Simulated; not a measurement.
# Cs2PdC2, a composed functional: a self-consistent calculation at fixed positions

Program: an electronic-structure code (development build), plane waves with its own PAW datasets. The cell is strained, with displaced atoms. It was generated, and needn't be a real material.

## Input

Lengths are in Å, energies in eV and positions fractional. Keys for the starting density, mixing and convergence are left out.

```yaml
crystal:
  lattice:
    - [2.818018, 4.850392, -0.00581]
    - [-2.817748, 4.850237, 0.047906]
    - [-0.050602, 0.022895, 5.281185]
  atoms:
    - { symbol: Cs, position: [0.330261, 0.334705, 0.275004] }
    - { symbol: Cs, position: [0.667721, 0.66858, 0.727305] }
    - { symbol: Pd, position: [0.994944, 0.004695, 0.994274] }
    - { symbol: C, position: [0.004968, 0.994245, 0.383429] }
    - { symbol: C, position: [0.998907, 0.002689, 0.621283] }
kpoints:
  mp_grid: { grid: [4, 4, 4], shift: [0.0, 0.5, 0.5] }
magnetization:
  spin_polarized: false
scf:
  occupations: { method: fermi_dirac }
  lower_state_search: "off"
hamiltonian:
  pseudopotentials: { kind: paw }
  xc: { exchange: rpw86, correlation: lyp }
basis:
  ecutwfc: 420
```

## Result

- Free energy: -18967.1201 eV per cell, -3793.4240 eV per atom (its zero depends on the PAW datasets)
- Energy extrapolated to zero smearing: -18967.1201 eV per cell
- Valence electrons: 44
- k-points at the start of the run: 32
- Spin: not polarised

Electrons near each atom are the smooth valence density's integral over a sphere (radii in Å: Cs 1.40, Pd 1.40, C 1.06). The spheres may overlap, only waves up to 11 Å⁻¹ are summed, and the values aren't ionic charges.

| Atom | Electrons |
|---|---|
| Cs 1 | 6.67 |
| Cs 2 | 6.67 |
| Pd 3 | 17.53 |
| C 4 | 4.29 |
| C 5 | 4.34 |

Long-wave Fourier components of the smooth valence density, as its integral over the cell times exp(-iG·r), in electrons:

| h k l | d, Å | Re | Im |
|---|---|---|---|
| 0 0 1 | 5.280 | 8.72 | 0.65 |
| 1 0 0 | 4.873 | 16.5 | 0.37 |
| 0 1 0 | 4.872 | 16.3 | -0.33 |
| 1 1 0 | 4.850 | 16.2 | 0.04 |
| 0 1 1 | 3.619 | 2.76 | 0.21 |
| 1 0 -1 | 3.603 | 16.9 | 0.04 |
| 1 1 1 | 3.587 | 16.7 | 0.49 |
| 1 0 1 | 3.559 | 2.57 | 1.01 |
| 1 1 -1 | 3.557 | 2.77 | -0.51 |
| 0 1 -1 | 3.544 | 16.4 | -0.98 |
| 1 -1 0 | 2.817 | 20.5 | 0.66 |
| 2 1 0 | 2.805 | 20.4 | 0.32 |
| 1 2 0 | 2.804 | 20.3 | -0.34 |
| 0 0 2 | 2.640 | 6.64 | 0.82 |

This state isn't known to be the ground state.
